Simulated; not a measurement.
# Sm2Os4, HSE06: a self-consistent calculation at fixed positions

Program: an electronic-structure code (development build), plane waves with its own PAW datasets. The cell is a known structure type with other elements put in, at an estimated volume. It was generated, and needn't be a real material.

## Input

Lengths are in Å, energies in eV and positions fractional. Keys for the starting density, mixing and convergence are left out.

```yaml
crystal:
  lattice:
    - [0.0, 3.86625, 3.86625]
    - [3.86625, 0.0, 3.86625]
    - [3.86625, 3.86625, 0.0]
  atoms:
    - { symbol: Sm, position: [0.0, 0.0, 0.0] }
    - { symbol: Sm, position: [0.25, 0.25, 0.25] }
    - { symbol: Os, position: [0.625, 0.625, 0.625] }
    - { symbol: Os, position: [0.125, 0.625, 0.625] }
    - { symbol: Os, position: [0.625, 0.625, 0.125] }
    - { symbol: Os, position: [0.625, 0.125, 0.625] }
kpoints:
  mp_grid: { grid: [2, 2, 2], shift: [0, 0, 0] }
magnetization:
  spin_polarized: false
scf:
  occupations: { method: fermi_dirac }
hamiltonian:
  pseudopotentials: { kind: paw }
  xc: hse06
basis:
  ecutwfc: 420
```

## Result

The hybrid ran on the mesh above. Its free energy and density were then corrected to a 4×4×4 mesh, by adding the change that a PBE run showed between the two meshes.

- Free energy: -62024.3992 eV per cell, -10337.3999 eV per atom (its zero depends on the PAW datasets)
- Valence electrons: 96
- Spin: not polarised

Electrons near each atom are the smooth valence density's integral over a sphere (radii in Å: Sm 1.40, Os 1.40). The spheres may overlap, only waves up to 11 Å⁻¹ are summed, and the values aren't ionic charges.

| Atom | Electrons |
|---|---|
| Sm 1 | 13.80 |
| Sm 2 | 13.80 |
| Os 3 | 14.84 |
| Os 4 | 14.84 |
| Os 5 | 14.84 |
| Os 6 | 14.83 |

Long-wave Fourier components of the smooth valence density, as the integral over the cell of the density times exp(-iG·r), in electrons:

| h k l | d, Å | Re | Im |
|---|---|---|---|
| 0 0 1 | 4.464 | -5.56 | 5.56 |
| 0 1 0 | 4.464 | -5.57 | 5.57 |
| 1 0 0 | 4.464 | -5.56 | 5.56 |
| 1 1 1 | 4.464 | -5.55 | -5.55 |
| 0 1 -1 | 2.734 | 15.6 | 0.00 |
| 1 0 -1 | 2.734 | 15.6 | 0.02 |
| 1 1 2 | 2.734 | 15.6 | -0.01 |
| 1 2 1 | 2.734 | 15.7 | 0.00 |
| 1 -1 0 | 2.734 | 15.6 | 0.00 |
| 2 1 1 | 2.734 | 15.6 | 0.01 |
| 1 1 -1 | 2.331 | 15.8 | -15.8 |
| 1 2 0 | 2.331 | 15.7 | 15.8 |
| 2 1 0 | 2.331 | 15.7 | 15.8 |
| 2 2 1 | 2.331 | 15.8 | -15.8 |

This state isn't known to be the ground state. Spin polarisation was switched off, and a magnetic state may lie much lower.
